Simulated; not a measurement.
# As4Se4I4, RPBE: a self-consistent calculation at fixed positions

Program: an electronic-structure code (development build), plane waves with its own PAW datasets. The cell is a slab in vacuum. It was generated, and needn't be a real material.

## Input

Lengths are in Å, energies in eV and positions fractional. Keys for the starting density, mixing and convergence are left out.

```yaml
crystal:
  lattice:
    - [8.405922, 0.0, 0.0]
    - [0.741934, 9.921707, 0.0]
    - [0.0, 0.0, 15.404783]
  atoms:
    - { symbol: As, position: [0.900845, 0.132089, 0.044057] }
    - { symbol: As, position: [0.635142, 0.605916, 0.193319] }
    - { symbol: As, position: [0.391474, 0.405419, 0.05066] }
    - { symbol: As, position: [0.117693, 0.897869, 0.183031] }
    - { symbol: Se, position: [0.169282, 0.059164, 0.091974] }
    - { symbol: Se, position: [0.318998, 0.545168, 0.195779] }
    - { symbol: Se, position: [0.635779, 0.448665, 0.08254] }
    - { symbol: Se, position: [0.756785, 0.959246, 0.192063] }
    - { symbol: I, position: [0.446986, 0.79822, 0.058161] }
    - { symbol: I, position: [0.997133, 0.337341, 0.21713] }
    - { symbol: I, position: [0.975691, 0.678895, 0.082198] }
    - { symbol: I, position: [0.495628, 0.167701, 0.222243] }
kpoints:
  mp_grid: { grid: [2, 2, 1], shift: [0.5, 0.5, 0.0] }
magnetization:
  spin_polarized: false
scf:
  occupations: { method: fermi_dirac, width: 0.0245 }
  lower_state_search: "off"
hamiltonian:
  pseudopotentials: { kind: paw }
  xc: rpbe
basis:
  ecutwfc: 420
```

## Result

- Free energy: -71431.7931 eV per cell, -5952.6494 eV per atom (its zero depends on the PAW datasets)
- Energy extrapolated to zero smearing: -71431.7749 eV per cell
- Valence electrons: 192
- k-points at the start of the run: 2
- Spin: not polarised

Electrons near each atom are the smooth valence density's integral over a sphere (radii in Å: As 1.40, Se 1.40, I 1.40). The spheres may overlap, only waves up to 11 Å⁻¹ are summed, and the values aren't ionic charges.

| Atom | Electrons |
|---|---|
| As 1 | 13.58 |
| As 2 | 13.69 |
| As 3 | 13.89 |
| As 4 | 13.82 |
| Se 5 | 15.08 |
| Se 6 | 14.70 |
| Se 7 | 15.19 |
| Se 8 | 14.56 |
| I 9 | 14.99 |
| I 10 | 14.99 |
| I 11 | 14.99 |
| I 12 | 14.97 |

Long-wave Fourier components of the smooth valence density, as the integral over the cell of the density times exp(-iG·r), in electrons:

| h k l | d, Å | Re | Im |
|---|---|---|---|
| 0 0 1 | 15.405 | 113 | -128 |
| 0 1 0 | 9.922 | -4.71 | -1.26 |
| 1 0 0 | 8.383 | -5.96 | -2.90 |
| 0 1 1 | 8.341 | -5.14 | 7.23 |
| 0 1 -1 | 8.341 | -1.52 | 1.95 |
| 0 0 2 | 7.702 | -15.2 | -116 |
| 1 0 1 | 7.363 | -3.09 | -0.33 |
| 1 0 -1 | 7.363 | -2.13 | -7.16 |
| 1 1 0 | 6.652 | 28.8 | -3.92 |
| 1 -1 0 | 6.180 | 25.3 | 1.70 |
| 1 1 1 | 6.107 | 28.8 | -20.9 |
| 1 1 -1 | 6.107 | 24.2 | 3.08 |
| 0 1 2 | 6.084 | 8.04 | 7.94 |
| 0 1 -2 | 6.084 | -10.7 | 2.32 |

This state isn't known to be the ground state.
